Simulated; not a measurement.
# CaCoO3, B3LYP: a self-consistent calculation at fixed positions

Program: an electronic-structure code (development build), plane waves with its own PAW datasets. The cell is a known structure type with other elements put in, at an estimated volume. It was generated, and needn't be a real material.

## Input

Lengths are in Å, energies in eV and positions fractional. Keys for the starting density, mixing and convergence are left out.

```yaml
crystal:
  lattice:
    - [3.70415, 0.0, 0.0]
    - [0.0, 3.70415, 0.0]
    - [0.0, 0.0, 3.70415]
  atoms:
    - { symbol: Ca, position: [0.0, 0.0, 0.0] }
    - { symbol: Co, position: [0.5, 0.5, 0.5], spin: 3.0 }
    - { symbol: O, position: [0.5, 0.5, 0.0] }
    - { symbol: O, position: [0.0, 0.5, 0.5] }
    - { symbol: O, position: [0.5, 0.0, 0.5] }
kpoints:
  mp_grid: { grid: [3, 3, 3], shift: [0, 0, 0] }
magnetization:
  spin_polarized: true
scf:
  occupations: { method: fermi_dirac, width: 0.0105 }
hamiltonian:
  pseudopotentials: { kind: paw }
  xc: b3lyp
basis:
  ecutwfc: 420
```

## Result

The hybrid ran on the mesh above. Its free energy and density were then corrected to a 5×5×5 mesh, by adding the change that a BLYP run showed between the two meshes.

- Free energy: -8664.0706 eV per cell, -1732.8141 eV per atom (its zero depends on the PAW datasets)
- Valence electrons: 45
- Spin: collinear
- Total spin moment of the cell: about 2.9 μB

Electrons near each atom are the smooth valence density's integral over a sphere (radii in Å: Ca 1.40, Co 1.39, O 0.95). The spheres may overlap, only waves up to 11 Å⁻¹ are summed, and the values aren't ionic charges. The spin moments are the program's own, from other spheres that don't overlap.

| Atom | Electrons | Spin moment, μB |
|---|---|---|
| Ca 1 | 8.45 | 0.00 |
| Co 2 | 18.29 | 2.28 |
| O 3 | 5.77 | 0.02 |
| O 4 | 5.76 | 0.10 |
| O 5 | 5.76 | 0.13 |

Long-wave Fourier components of the smooth valence density, as the integral over the cell of the density times exp(-iG·r), in electrons:

| h k l | d, Å | Re | Im |
|---|---|---|---|
| 0 0 1 | 3.704 | -11.9 | 0.00 |
| 0 1 0 | 3.704 | -11.9 | 0.00 |
| 1 0 0 | 3.704 | -11.9 | 0.00 |
| 0 1 1 | 2.619 | 12.2 | 0.00 |
| 0 1 -1 | 2.619 | 12.2 | 0.00 |
| 1 0 1 | 2.619 | 12.2 | 0.00 |
| 1 0 -1 | 2.619 | 12.2 | 0.00 |
| 1 1 0 | 2.619 | 12.2 | 0.00 |
| 1 -1 0 | 2.619 | 12.3 | 0.00 |
| 1 1 1 | 2.139 | 3.95 | 0.00 |
| 1 1 -1 | 2.139 | 3.95 | 0.00 |
| 1 -1 1 | 2.139 | 3.93 | 0.00 |
| 1 -1 -1 | 2.139 | 3.93 | 0.00 |
| 0 0 2 | 1.852 | 20.1 | 0.00 |

This state isn't known to be the ground state. The atoms' spin moments are those before the correction to the finer mesh. A hybrid can settle in a wrong state on a partly filled d or f shell, so these values are doubtful.
